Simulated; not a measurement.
# P4Zn4K4, a composed functional: a self-consistent calculation at fixed positions

Program: an electronic-structure code (development build), plane waves with its own PAW datasets. The cell is strained, with displaced atoms. It was generated, and needn't be a real material.

## Input

Lengths are in Å, energies in eV and positions fractional. Keys for the starting density, mixing and convergence are left out.

```yaml
crystal:
  lattice:
    - [5.939813, 3.400108, 0.037447]
    - [-2.014452, 3.459888, -0.034899]
    - [0.08968, -0.048129, 10.023694]
  atoms:
    - { symbol: P, position: [0.16989, 0.502363, 0.250441] }
    - { symbol: P, position: [0.685723, 0.99579, 0.252789] }
    - { symbol: P, position: [0.344245, 0.010314, 0.751615] }
    - { symbol: P, position: [0.800204, 0.492055, 0.745961] }
    - { symbol: Zn, position: [0.165495, 0.498935, 0.764398] }
    - { symbol: Zn, position: [0.661946, 0.991664, 0.748567] }
    - { symbol: Zn, position: [0.320671, 0.00205, 0.249752] }
    - { symbol: Zn, position: [0.806372, 0.488795, 0.239822] }
    - { symbol: K, position: [0.009754, 0.031056, 0.002383] }
    - { symbol: K, position: [0.487428, 0.517886, 0.000353] }
    - { symbol: K, position: [0.998974, 0.996943, 0.496091] }
    - { symbol: K, position: [0.504969, 0.482131, 0.484945] }
kpoints:
  mp_grid: { grid: [3, 5, 2], shift: [0.0, 0.0, 0.5] }
magnetization:
  spin_polarized: false
scf:
  occupations: { method: cold, width: 0.0325 }
  lower_state_search: "off"
hamiltonian:
  pseudopotentials: { kind: paw }
  xc: { exchange: { rpw86: 0.22, b88: 0.78 }, correlation: lyp }
basis:
  ecutwfc: 420
```

## Result

- Free energy: -22570.2302 eV per cell, -1880.8525 eV per atom (its zero depends on the PAW datasets)
- Energy extrapolated to zero smearing: -22570.2302 eV per cell
- Valence electrons: 104
- k-points at the start of the run: 15
- Spin: not polarised

Electrons near each atom are the smooth valence density's integral over a sphere (radii in Å: P 1.39, Zn 1.40, K 1.40). The spheres may overlap, only waves up to 11 Å⁻¹ are summed, and the values aren't ionic charges.

| Atom | Electrons |
|---|---|
| P 1 | 4.70 |
| P 2 | 4.83 |
| P 3 | 4.72 |
| P 4 | 4.72 |
| Zn 5 | 11.39 |
| Zn 6 | 11.80 |
| Zn 7 | 11.54 |
| Zn 8 | 11.68 |
| K 9 | 7.88 |
| K 10 | 7.88 |
| K 11 | 7.86 |
| K 12 | 7.88 |

Long-wave Fourier components of the smooth valence density, as the integral over the cell of the density times exp(-iG·r), in electrons:

| h k l | d, Å | Re | Im |
|---|---|---|---|
| 0 0 1 | 10.022 | 1.56 | -1.12 |
| 1 0 0 | 6.844 | -1.78 | 0.14 |
| 1 0 1 | 5.680 | 0.82 | -2.01 |
| 1 0 -1 | 5.624 | 0.55 | -1.55 |
| 0 0 2 | 5.011 | -28.1 | 1.79 |
| 1 0 2 | 4.064 | 4.51 | -1.98 |
| 1 0 -2 | 4.023 | -1.18 | -0.77 |
| 0 1 0 | 4.003 | -0.04 | -1.67 |
| 0 1 -1 | 3.740 | -0.74 | -0.30 |
| 0 1 1 | 3.696 | -2.46 | 0.33 |
| 1 -1 0 | 3.466 | 1.86 | 0.29 |
| 1 1 0 | 3.445 | 1.86 | -2.50 |
| 2 0 0 | 3.422 | -4.33 | -3.27 |
| 0 0 3 | 3.341 | -3.46 | -2.04 |

This state isn't known to be the ground state.
